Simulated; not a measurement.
# O2Ca5SAu, a composed functional: a self-consistent calculation at fixed positions

Program: an electronic-structure code (development build), plane waves with its own PAW datasets. The cell is a known structure type with other elements put in, at an estimated volume. It was generated, and needn't be a real material.

## Input

Lengths are in Å, energies in eV and positions fractional. Keys for the starting density, mixing and convergence are left out.

```yaml
crystal:
  lattice:
    - [4.953294, 0.0, 0.0]
    - [0.0, 4.953294, 0.0]
    - [0.0, 0.0, 8.801328]
  atoms:
    - { symbol: O, position: [0.0, 0.0, 0.2191] }
    - { symbol: O, position: [0.0, 0.0, 0.7809] }
    - { symbol: Ca, position: [0.0, 0.5, 0.2575] }
    - { symbol: Ca, position: [0.5, 0.0, 0.2575] }
    - { symbol: Ca, position: [0.0, 0.5, 0.7425] }
    - { symbol: Ca, position: [0.5, 0.0, 0.7425] }
    - { symbol: S, position: [0.5, 0.5, 0.5] }
    - { symbol: Ca, position: [0.0, 0.0, 0.5] }
    - { symbol: Au, position: [0.0, 0.0, 0.0] }
kpoints:
  mp_grid: { grid: [2, 2, 1], shift: [0, 0, 0] }
magnetization:
  spin_polarized: false
scf:
  occupations: { method: cold, width: 0.2246 }
hamiltonian:
  pseudopotentials: { kind: paw }
  xc:
    exchange: pbe
    correlation: pbe
    exx: { coeff: 0.34, omega: 0.297 }
basis:
  ecutwfc: 420
```

## Result

The hybrid ran on the mesh above. Its free energy and density were then corrected to a 4×4×2 mesh, by adding the change that a PBE run showed between the two meshes.

- Free energy: -24283.1402 eV per cell, -2698.1267 eV per atom (its zero depends on the PAW datasets)
- Valence electrons: 87
- k-points at the start of the run: 3
- Spin: not polarised

Electrons near each atom are the smooth valence density's integral over a sphere (radii in Å: O 0.95, Ca 1.40, S 1.32, Au 1.40). The spheres may overlap, only waves up to 11 Å⁻¹ are summed, and the values aren't ionic charges.

| Atom | Electrons |
|---|---|
| O 1 | 5.76 |
| O 2 | 5.76 |
| Ca 3 | 8.38 |
| Ca 4 | 8.38 |
| Ca 5 | 8.38 |
| Ca 6 | 8.38 |
| S 7 | 5.13 |
| Ca 8 | 8.50 |
| Au 9 | 18.24 |

Long-wave Fourier components of the smooth valence density, as its integral over the cell times exp(-iG·r), in electrons:

| h k l | d, Å | Re | Im |
|---|---|---|---|
| 0 0 1 | 8.801 | 3.89 | 0.00 |
| 0 1 0 | 4.953 | 29.5 | 0.00 |
| 1 0 0 | 4.953 | 29.5 | 0.00 |
| 0 0 2 | 4.401 | -11.5 | 0.00 |
| 0 1 1 | 4.317 | 13.7 | 0.00 |
| 0 1 -1 | 4.317 | 13.7 | 0.00 |
| 1 0 1 | 4.317 | 13.7 | 0.00 |
| 1 0 -1 | 4.317 | 13.7 | 0.00 |
| 1 1 0 | 3.502 | 7.54 | 0.00 |
| 1 -1 0 | 3.502 | 7.54 | 0.00 |
| 0 1 2 | 3.290 | 6.68 | 0.00 |
| 0 1 -2 | 3.290 | 6.68 | 0.00 |
| 1 0 2 | 3.290 | 6.68 | 0.00 |
| 1 0 -2 | 3.290 | 6.68 | 0.00 |

This state isn't known to be the ground state.
